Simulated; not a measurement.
# Sr2F2Cl2, r2SCANh: a self-consistent calculation at fixed positions

Program: an electronic-structure code (development build), plane waves with its own PAW datasets. The cell is strained, with displaced atoms. It was generated, and needn't be a real material.

## Input

Lengths are in Å, energies in eV and positions fractional. Keys for the starting density, mixing and convergence are left out.

```yaml
crystal:
  lattice:
    - [4.137126, 0.074153, 0.042033]
    - [0.074153, 4.140201, -0.012833]
    - [0.070884, -0.021641, 6.950163]
  atoms:
    - { symbol: Sr, position: [0.28802, 0.257489, 0.187889] }
    - { symbol: Sr, position: [0.691786, 0.70767, 0.793925] }
    - { symbol: F, position: [0.761559, 0.255005, 0.035926] }
    - { symbol: F, position: [0.290061, 0.825663, 0.003165] }
    - { symbol: Cl, position: [0.204391, 0.292473, 0.644791] }
    - { symbol: Cl, position: [0.834512, 0.726362, 0.367608] }
kpoints:
  mp_grid: { grid: [3, 3, 2], shift: [0, 0, 0] }
magnetization:
  spin_polarized: false
scf:
  occupations: { method: fermi_dirac, width: 0.0818 }
hamiltonian:
  pseudopotentials: { kind: paw }
  xc: r2scanh
basis:
  ecutwfc: 500
```

## Result

The hybrid ran on the mesh above. Its free energy and density were then corrected to a 4×4×3 mesh, by adding the change that an r2SCAN run showed between the two meshes.

- Free energy: -10910.8415 eV per cell, -1818.4736 eV per atom (its zero depends on the PAW datasets)
- Valence electrons: 48
- k-points at the start of the run: 10
- Spin: not polarised

Electrons near each atom are the smooth valence density's integral over a sphere (radii in Å: Sr 1.40, F 0.96, Cl 1.28). The spheres may overlap, only waves up to 11 Å⁻¹ are summed, and the values aren't ionic charges.

| Atom | Electrons |
|---|---|
| Sr 1 | 8.14 |
| Sr 2 | 8.04 |
| F 3 | 6.79 |
| F 4 | 6.80 |
| Cl 5 | 6.29 |
| Cl 6 | 6.29 |

Long-wave Fourier components of the smooth valence density, as the integral over the cell of the density times exp(-iG·r), in electrons:

| h k l | d, Å | Re | Im |
|---|---|---|---|
| 0 0 1 | 6.949 | 10.7 | -1.11 |
| 0 1 0 | 4.138 | -1.33 | -0.79 |
| 1 0 0 | 4.135 | -0.89 | -0.54 |
| 1 0 1 | 3.586 | -7.01 | -2.05 |
| 0 1 -1 | 3.566 | 8.21 | 0.08 |
| 0 1 1 | 3.545 | -1.71 | -3.13 |
| 1 0 -1 | 3.522 | -1.79 | 0.82 |
| 0 0 2 | 3.474 | 1.37 | -3.70 |
| 1 1 0 | 2.979 | -5.31 | -4.45 |
| 1 -1 0 | 2.874 | 3.44 | -1.72 |
| 1 1 1 | 2.748 | 14.7 | -6.19 |
| 1 1 -1 | 2.728 | 6.28 | -3.91 |
| 1 0 2 | 2.687 | -7.43 | 0.23 |
| 1 -1 1 | 2.674 | -14.3 | 0.91 |

This state isn't known to be the ground state.
